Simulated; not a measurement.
# Ag5Sr, r2SCAN: a self-consistent calculation at fixed positions

Program: an electronic-structure code (development build), plane waves with its own PAW datasets. The cell is a known structure type with other elements put in, at an estimated volume. It was generated, and needn't be a real material.

## Input

Lengths are in Å, energies in eV and positions fractional. Keys for the starting density, mixing and convergence are left out.

```yaml
crystal:
  lattice:
    - [5.725313, 0.0, 0.0]
    - [-2.862657, 4.958271, 0.0]
    - [0.0, 0.0, 4.649315]
  atoms:
    - { symbol: Ag, position: [0.5, 0.0, 0.5] }
    - { symbol: Ag, position: [0.5, 0.5, 0.5] }
    - { symbol: Ag, position: [0.0, 0.5, 0.5] }
    - { symbol: Sr, position: [0.0, 0.0, 0.0] }
    - { symbol: Ag, position: [0.3333, 0.6667, 0.0] }
    - { symbol: Ag, position: [0.6666, 0.3333, 0.0] }
kpoints:
  mp_grid: { grid: [4, 4, 4], shift: [0.0, 0.0, 0.0] }
magnetization:
  spin_polarized: false
scf:
  occupations: { method: methfessel_paxton, width: 0.262 }
  lower_state_search: "off"
hamiltonian:
  pseudopotentials: { kind: paw }
  xc: r2scan
basis:
  ecutwfc: 500
```

## Result

- Free energy: -41575.8325 eV per cell, -6929.3054 eV per atom (its zero depends on the PAW datasets)
- Energy extrapolated to zero smearing: -41575.8315 eV per cell
- Valence electrons: 105
- k-points at the start of the run: 21
- Spin: not polarised

Electrons near each atom are the smooth valence density's integral over a sphere (radii in Å: Ag 1.40, Sr 1.40). The spheres may overlap, only waves up to 11 Å⁻¹ are summed, and the values aren't ionic charges.

| Atom | Electrons |
|---|---|
| Ag 1 | 18.11 |
| Ag 2 | 18.10 |
| Ag 3 | 18.10 |
| Sr 4 | 7.97 |
| Ag 5 | 18.11 |
| Ag 6 | 18.11 |

Long-wave Fourier components of the smooth valence density, as its integral over the cell times exp(-iG·r), in electrons:

| h k l | d, Å | Re | Im |
|---|---|---|---|
| 0 1 0 | 4.958 | -25.4 | 0.00 |
| 1 0 0 | 4.958 | -25.4 | -0.01 |
| 1 -1 0 | 4.958 | -25.4 | -0.01 |
| 0 0 1 | 4.649 | -9.04 | 0.00 |
| 0 1 1 | 3.392 | 5.26 | 0.00 |
| 0 1 -1 | 3.392 | 5.26 | 0.00 |
| 1 0 1 | 3.392 | 5.25 | 0.00 |
| 1 0 -1 | 3.392 | 5.25 | 0.00 |
| 1 -1 1 | 3.392 | 5.25 | 0.00 |
| 1 -1 -1 | 3.392 | 5.25 | 0.00 |
| 1 1 0 | 2.863 | 16.5 | 0.01 |
| 1 -2 0 | 2.863 | 16.5 | 0.01 |
| 2 -1 0 | 2.863 | 16.5 | 0.02 |
| 0 2 0 | 2.479 | 25.0 | 0.00 |

This state isn't known to be the ground state.
